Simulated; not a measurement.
# NdB2Ru3, a composed functional: a self-consistent calculation at fixed positions

Program: an electronic-structure code (development build), plane waves with its own PAW datasets. The cell is a known structure type with other elements put in, then strained and with its atoms displaced. It was generated, and needn't be a real material.

## Input

Lengths are in Å, energies in eV and positions fractional. Keys for the starting density, mixing and convergence are left out.

```yaml
crystal:
  lattice:
    - [2.88493, 4.903144, 0.055823]
    - [-2.931843, 4.930228, 0.057173]
    - [-0.000743, 0.03592, 3.193183]
  atoms:
    - { symbol: Nd, position: [0.000387, 0.99947, 0.983775] }
    - { symbol: B, position: [0.345764, 0.324989, 0.989585] }
    - { symbol: B, position: [0.663561, 0.634001, 0.983619] }
    - { symbol: Ru, position: [0.492251, 0.500225, 0.471731] }
    - { symbol: Ru, position: [0.499626, 0.002305, 0.506263] }
    - { symbol: Ru, position: [0.014742, 0.482331, 0.496644] }
kpoints:
  mp_grid: { grid: [4, 4, 6], shift: [0.0, 0.0, 0.0] }
magnetization:
  spin_polarized: false
scf:
  occupations: { method: fermi_dirac }
  lower_state_search: "off"
hamiltonian:
  pseudopotentials: { kind: paw }
  xc: { exchange: { rpw86: 0.32, b88: 0.68 }, correlation: pbe }
basis:
  ecutwfc: 420
```

## Result

- Free energy: -25393.5745 eV per cell, -4232.2624 eV per atom (its zero depends on the PAW datasets)
- Energy extrapolated to zero smearing: -25393.3102 eV per cell
- Valence electrons: 68
- k-points at the start of the run: 52
- Spin: not polarised

Electrons near each atom are the smooth valence density's integral over a sphere (radii in Å: Nd 1.40, B 1.15, Ru 1.40). The spheres may overlap, only waves up to 11 Å⁻¹ are summed, and the values aren't ionic charges.

| Atom | Electrons |
|---|---|
| Nd 1 | 11.53 |
| B 2 | 2.88 |
| B 3 | 2.78 |
| Ru 4 | 15.30 |
| Ru 5 | 15.11 |
| Ru 6 | 15.13 |

Long-wave Fourier components of the smooth valence density, as its integral over the cell times exp(-iG·r), in electrons:

| h k l | d, Å | Re | Im |
|---|---|---|---|
| 0 1 0 | 5.027 | -5.35 | -1.95 |
| 1 0 0 | 4.986 | -5.39 | -1.85 |
| 1 1 0 | 4.916 | -4.67 | 0.37 |
| 0 0 1 | 3.193 | -20.4 | -0.64 |
| 1 -1 0 | 2.908 | -0.58 | 1.76 |
| 1 2 0 | 2.867 | -0.95 | 1.62 |
| 2 1 0 | 2.844 | -0.77 | -0.11 |
| 0 1 1 | 2.710 | 12.9 | 3.48 |
| 1 1 1 | 2.706 | 13.7 | -1.64 |
| 1 0 1 | 2.702 | 12.8 | 2.76 |
| 0 1 -1 | 2.681 | 12.8 | -1.59 |
| 1 0 -1 | 2.675 | 12.9 | -0.23 |
| 1 1 -1 | 2.650 | 13.1 | 0.79 |
| 0 2 0 | 2.513 | 28.0 | 1.34 |

This state isn't known to be the ground state.
